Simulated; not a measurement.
# Ge2Ru2Zr, PBE: a self-consistent calculation at fixed positions

Program: an electronic-structure code (development build), plane waves with its own PAW datasets. The cell is a known structure type with other elements put in, then strained and with its atoms displaced. It was generated, and needn't be a real material.

## Input

Lengths are in Å, energies in eV and positions fractional. Keys for the starting density, mixing and convergence are left out.

```yaml
crystal:
  lattice:
    - [-0.003897, 4.053184, 0.104871]
    - [4.076337, -0.003897, -0.012705]
    - [2.051036, 1.902349, -4.578351]
  atoms:
    - { symbol: Ge, position: [0.370783, 0.394982, 0.223511] }
    - { symbol: Ge, position: [0.621913, 0.586487, 0.759912] }
    - { symbol: Ru, position: [0.771947, 0.258446, 0.500692] }
    - { symbol: Ru, position: [0.271349, 0.744302, 0.509974] }
    - { symbol: Zr, position: [0.015662, 0.984977, 0.015311] }
kpoints:
  mp_grid: { grid: [5, 5, 4], shift: [0.5, 0.5, 0.5] }
magnetization:
  spin_polarized: false
scf:
  occupations: { method: fermi_dirac }
  lower_state_search: "off"
hamiltonian:
  pseudopotentials: { kind: paw }
  xc: pbe
basis:
  ecutwfc: 420
```

## Result

- Free energy: -24532.0262 eV per cell, -4906.4052 eV per atom (its zero depends on the PAW datasets)
- Energy extrapolated to zero smearing: -24531.9844 eV per cell
- Valence electrons: 72
- k-points at the start of the run: 50
- Spin: not polarised

Electrons near each atom are the smooth valence density's integral over a sphere (radii in Å: Ge 1.40, Ru 1.40, Zr 1.40). The spheres may overlap, only waves up to 11 Å⁻¹ are summed, and the values aren't ionic charges.

| Atom | Electrons |
|---|---|
| Ge 1 | 13.91 |
| Ge 2 | 14.17 |
| Ru 3 | 15.60 |
| Ru 4 | 15.62 |
| Zr 5 | 9.94 |

Long-wave Fourier components of the smooth valence density, as its integral over the cell times exp(-iG·r), in electrons:

| h k l | d, Å | Re | Im |
|---|---|---|---|
| 0 0 1 | 4.620 | -14.5 | 0.18 |
| 1 0 0 | 3.782 | -7.90 | -1.09 |
| 0 1 1 | 3.738 | -6.42 | -1.59 |
| 0 1 0 | 3.721 | -11.5 | -0.33 |
| 1 0 1 | 3.639 | -9.11 | -2.75 |
| 1 -1 0 | 2.875 | 5.54 | 0.65 |
| 1 1 1 | 2.870 | 5.90 | 5.30 |
| 1 0 -1 | 2.515 | 15.0 | -0.27 |
| 1 -1 -1 | 2.488 | 19.1 | -1.83 |
| 1 1 0 | 2.474 | 23.2 | -2.08 |
| 0 1 2 | 2.465 | 16.1 | 1.41 |
| 0 1 -1 | 2.450 | 13.5 | 0.92 |
| 1 1 2 | 2.403 | 19.8 | -3.91 |
| 1 -1 1 | 2.397 | 23.9 | -3.55 |

This state isn't known to be the ground state.
